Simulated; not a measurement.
# Mo2Se2, r2SCAN with spin-orbit coupling: a self-consistent calculation at fixed positions

Program: an electronic-structure code (development build), plane waves with its own PAW datasets. The cell is a known structure type with other elements put in, then strained and with its atoms displaced. It was generated, and needn't be a real material.

## Input

Lengths are in Å, energies in eV and positions fractional. Keys for the starting density, mixing and convergence are left out.

```yaml
crystal:
  lattice:
    - [2.108119, 3.210554, 0.039831]
    - [2.060154, -3.179518, -0.00614]
    - [1.281367, -0.036441, -6.411896]
  atoms:
    - { symbol: Mo, position: [0.985444, 0.998155, 0.99308] }
    - { symbol: Mo, position: [0.003759, 0.003605, 0.509649] }
    - { symbol: Se, position: [0.322273, 0.685624, 0.744059] }
    - { symbol: Se, position: [0.685651, 0.323426, 0.252664] }
kpoints:
  mp_grid: { grid: [5, 5, 3], shift: [0.5, 0.5, 0.0] }
magnetization:
  noncollinear: true
  spin_orbit: true
scf:
  occupations: { method: cold, width: 0.014 }
hamiltonian:
  pseudopotentials: { kind: paw_fr }
  xc: r2scan
basis:
  ecutwfc: 500
```

## Result

- Free energy: -20871.3209 eV per cell, -5217.8302 eV per atom (its zero depends on the PAW datasets)
- Energy extrapolated to zero smearing: -20871.3210 eV per cell
- Valence electrons: 60
- k-points at the start of the run: 38
- Spin: spinor wavefunctions, with every site's spin moment under 0.01 μB

Electrons near each atom are the smooth valence density's integral over a sphere (radii in Å: Mo 1.40, Se 1.40). The spheres may overlap, only waves up to 11 Å⁻¹ are summed, and the values aren't ionic charges.

| Atom | Electrons |
|---|---|
| Mo 1 | 12.38 |
| Mo 2 | 12.43 |
| Se 3 | 15.23 |
| Se 4 | 15.18 |

Long-wave Fourier components of the smooth valence density, as its integral over the cell times exp(-iG·r), in electrons:

| h k l | d, Å | Re | Im |
|---|---|---|---|
| 0 0 1 | 6.422 | -0.78 | 1.26 |
| 1 0 0 | 3.474 | 7.68 | 0.85 |
| 0 1 0 | 3.420 | 7.49 | 0.18 |
| 1 0 1 | 3.271 | 21.0 | 1.57 |
| 0 1 1 | 3.249 | -20.4 | 1.56 |
| 0 0 2 | 3.211 | -6.36 | -0.76 |
| 1 -1 0 | 3.195 | 1.56 | 0.59 |
| 1 0 -1 | 2.878 | -18.9 | 0.72 |
| 1 -1 -1 | 2.877 | 16.3 | -0.32 |
| 1 -1 1 | 2.844 | -15.5 | 1.17 |
| 0 1 -1 | 2.831 | 19.1 | -1.29 |
| 0 1 2 | 2.561 | 21.9 | -0.35 |
| 1 0 2 | 2.560 | 19.8 | 0.16 |
| 1 -1 -2 | 2.281 | 21.5 | 0.43 |

A later search on this cell and these settings reached a state 273 meV per atom lower, so the state above isn't the ground state.
